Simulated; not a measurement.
# Sb2Te2Br2, PBEsol: a self-consistent calculation at fixed positions

Program: an electronic-structure code (development build), plane waves with its own PAW datasets. The cell is disordered. It was generated, and needn't be a real material.

## Input

Lengths are in Å, energies in eV and positions fractional. Keys for the starting density, mixing and convergence are left out.

```yaml
crystal:
  lattice:
    - [5.348219, 2.187389, 0.96901]
    - [-0.778425, 5.765722, 0.424028]
    - [0.176948, 0.507015, 6.447642]
  atoms:
    - { symbol: Sb, position: [0.315038, 0.0975, 0.880822] }
    - { symbol: Sb, position: [0.612697, 0.531323, 0.779048] }
    - { symbol: Te, position: [0.484573, 0.921063, 0.3621] }
    - { symbol: Te, position: [0.023361, 0.663932, 0.000276] }
    - { symbol: Br, position: [0.933222, 0.041012, 0.589271] }
    - { symbol: Br, position: [0.643502, 0.38997, 0.278576] }
kpoints:
  mp_grid: { grid: [3, 3, 3], shift: [0.0, 0.0, 0.5] }
magnetization:
  spin_polarized: false
scf:
  occupations: { method: gaussian, width: 0.2814 }
  lower_state_search: "off"
hamiltonian:
  pseudopotentials: { kind: paw }
  xc: pbesol
basis:
  ecutwfc: 420
```

## Result

- Free energy: -32090.4169 eV per cell, -5348.4028 eV per atom (its zero depends on the PAW datasets)
- Energy extrapolated to zero smearing: -32090.3070 eV per cell
- Valence electrons: 76
- k-points at the start of the run: 14
- Spin: not polarised

Electrons near each atom are the smooth valence density's integral over a sphere (radii in Å: Sb 1.40, Te 1.40, Br 1.40). The spheres may overlap, only waves up to 11 Å⁻¹ are summed, and the values aren't ionic charges.

| Atom | Electrons |
|---|---|
| Sb 1 | 12.78 |
| Sb 2 | 12.77 |
| Te 3 | 13.82 |
| Te 4 | 13.86 |
| Br 5 | 5.94 |
| Br 6 | 5.93 |

Long-wave Fourier components of the smooth valence density, as its integral over the cell times exp(-iG·r), in electrons:

| h k l | d, Å | Re | Im |
|---|---|---|---|
| 0 0 1 | 6.284 | 10.8 | 8.32 |
| 0 1 0 | 5.609 | 3.96 | 8.26 |
| 1 0 0 | 5.556 | -12.8 | -0.16 |
| 1 0 1 | 4.620 | 13.6 | -6.93 |
| 1 1 0 | 4.514 | -8.24 | -10.6 |
| 0 1 1 | 4.397 | -7.16 | -2.93 |
| 1 1 1 | 4.147 | -2.17 | 14.6 |
| 0 1 -1 | 4.000 | -15.0 | 10.2 |
| 1 0 -1 | 3.819 | 9.80 | -10.9 |
| 1 -1 0 | 3.551 | -3.04 | -19.9 |
| 1 1 -1 | 3.321 | -12.2 | 2.52 |
| 1 -1 1 | 3.176 | 9.71 | -1.17 |
| 0 0 2 | 3.142 | -1.29 | 20.2 |
| 1 -1 -1 | 3.014 | -8.68 | -34.2 |

This state isn't known to be the ground state.
